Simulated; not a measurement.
# LaVO3, PBE: a self-consistent calculation at fixed positions

Program: an electronic-structure code (development build), plane waves with its own PAW datasets. The cell is a known structure type with other elements put in, at an estimated volume. It was generated, and needn't be a real material.

## Input

Lengths are in Å, energies in eV and positions fractional. Keys for the starting density, mixing and convergence are left out.

```yaml
crystal:
  lattice:
    - [3.897929, 0.0, 0.0]
    - [0.0, 3.897929, 0.0]
    - [0.0, 0.0, 3.897929]
  atoms:
    - { symbol: La, position: [0.5, 0.5, 0.5] }
    - { symbol: V, position: [0.0, 0.0, 0.0] }
    - { symbol: O, position: [0.5, 0.0, 0.0] }
    - { symbol: O, position: [0.0, 0.5, 0.0] }
    - { symbol: O, position: [0.0, 0.0, 0.5] }
kpoints:
  mp_grid: { grid: [5, 5, 5], shift: [0.0, 0.0, 0.0] }
magnetization:
  spin_polarized: false
scf:
  occupations: { method: cold, width: 0.2337 }
  lower_state_search: "off"
hamiltonian:
  pseudopotentials: { kind: paw }
  xc: pbe
basis:
  ecutwfc: 420
```

## Result

- Free energy: -10871.6676 eV per cell, -2174.3335 eV per atom (its zero depends on the PAW datasets)
- Energy extrapolated to zero smearing: -10871.6739 eV per cell
- Valence electrons: 42
- k-points at the start of the run: 10
- Spin: not polarised

Electrons near each atom are the smooth valence density's integral over a sphere (radii in Å: La 1.40, V 1.40, O 0.95). The spheres may overlap, only waves up to 11 Å⁻¹ are summed, and the values aren't ionic charges.

| Atom | Electrons |
|---|---|
| La 1 | 8.15 |
| V 2 | 13.41 |
| O 3 | 5.73 |
| O 4 | 5.73 |
| O 5 | 5.73 |

Long-wave Fourier components of the smooth valence density, as the integral over the cell of the density times exp(-iG·r), in electrons:

| h k l | d, Å | Re | Im |
|---|---|---|---|
| 0 0 1 | 3.898 | 9.05 | 0.00 |
| 0 1 0 | 3.898 | 9.05 | 0.00 |
| 1 0 0 | 3.898 | 9.05 | 0.00 |
| 0 1 1 | 2.756 | 6.98 | 0.00 |
| 0 1 -1 | 2.756 | 6.98 | 0.00 |
| 1 0 1 | 2.756 | 6.98 | 0.00 |
| 1 0 -1 | 2.756 | 6.98 | 0.00 |
| 1 1 0 | 2.756 | 6.98 | 0.00 |
| 1 -1 0 | 2.756 | 6.98 | 0.00 |
| 1 1 1 | 2.251 | -6.22 | 0.00 |
| 1 1 -1 | 2.251 | -6.22 | 0.00 |
| 1 -1 1 | 2.251 | -6.22 | 0.00 |
| 1 -1 -1 | 2.251 | -6.22 | 0.00 |
| 0 0 2 | 1.949 | 15.5 | 0.00 |

This state isn't known to be the ground state.
